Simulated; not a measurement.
# Sb2Na2Ti2O, PBE +U: a self-consistent calculation at fixed positions

Program: an electronic-structure code (development build), plane waves with its own PAW datasets. The cell is strained, with displaced atoms. It was generated, and needn't be a real material.

## Input

Lengths are in Å, energies in eV and positions fractional. Keys for the starting density, mixing and convergence are left out.

```yaml
crystal:
  lattice:
    - [-0.001337, 4.011707, 0.001411]
    - [4.023914, -0.001337, 0.001561]
    - [2.008176, 2.002372, -8.012687]
  atoms:
    - { symbol: Sb, position: [0.130301, 0.099566, 0.755072] }
    - { symbol: Sb, position: [0.877008, 0.877436, 0.266369] }
    - { symbol: Na, position: [0.355935, 0.365959, 0.345694] }
    - { symbol: Na, position: [0.696833, 0.643226, 0.627146] }
    - { symbol: Ti, position: [0.480154, 0.992466, 0.992697] }
    - { symbol: Ti, position: [0.99171, 0.535665, 0.991077] }
    - { symbol: O, position: [0.515389, 0.532415, 0.977127] }
kpoints:
  mp_grid: { grid: [5, 5, 3], shift: [0.5, 0.0, 0.0] }
magnetization:
  spin_polarized: false
scf:
  occupations: { method: fermi_dirac }
  lower_state_search: "off"
hamiltonian:
  pseudopotentials: { kind: paw }
  xc: pbe
  hubbard:
    projectors: all-electron-ortho-atomic
    sites: [{ species: Ti, l: d, u_eff: 6.34 }]
basis:
  ecutwfc: 420
```

## Result

- Free energy: -21501.1811 eV per cell, -3071.5973 eV per atom (its zero depends on the PAW datasets)
- Energy extrapolated to zero smearing: -21501.1573 eV per cell
- Valence electrons: 78
- k-points at the start of the run: 38
- Spin: not polarised

Electrons near each atom are the smooth valence density's integral over a sphere (radii in Å: Sb 1.40, Na 1.40, Ti 1.40, O 0.95). The spheres may overlap, only waves up to 11 Å⁻¹ are summed, and the values aren't ionic charges.

| Atom | Electrons |
|---|---|
| Sb 1 | 13.44 |
| Sb 2 | 13.33 |
| Na 3 | 8.45 |
| Na 4 | 8.40 |
| Ti 5 | 11.33 |
| Ti 6 | 11.25 |
| O 7 | 5.86 |

Eigenvalues of the Hubbard occupation matrices (for one spin):

- Ti 5 3d: 0.07 0.14 0.20 0.23 0.75
- Ti 6 3d: 0.07 0.09 0.21 0.37 0.60

Long-wave Fourier components of the smooth valence density, as its integral over the cell times exp(-iG·r), in electrons:

| h k l | d, Å | Re | Im |
|---|---|---|---|
| 0 0 1 | 8.014 | 16.0 | 1.11 |
| 0 0 2 | 4.007 | -2.21 | 5.71 |
| 0 1 0 | 3.904 | 2.54 | 4.87 |
| 0 1 1 | 3.902 | 5.82 | 2.55 |
| 1 0 0 | 3.892 | 3.20 | 0.65 |
| 1 0 1 | 3.891 | 4.36 | -1.68 |
| 0 1 -1 | 3.216 | -2.93 | 0.45 |
| 0 1 2 | 3.213 | -7.97 | 4.26 |
| 1 0 -1 | 3.209 | -5.38 | -3.50 |
| 1 0 2 | 3.207 | -5.34 | 0.99 |
| 1 -1 0 | 2.842 | 20.2 | -5.34 |
| 1 1 1 | 2.840 | 19.8 | -3.04 |
| 1 -1 1 | 2.679 | -13.7 | -1.79 |
| 1 -1 -1 | 2.679 | -20.6 | 0.39 |

This state isn't known to be the ground state.
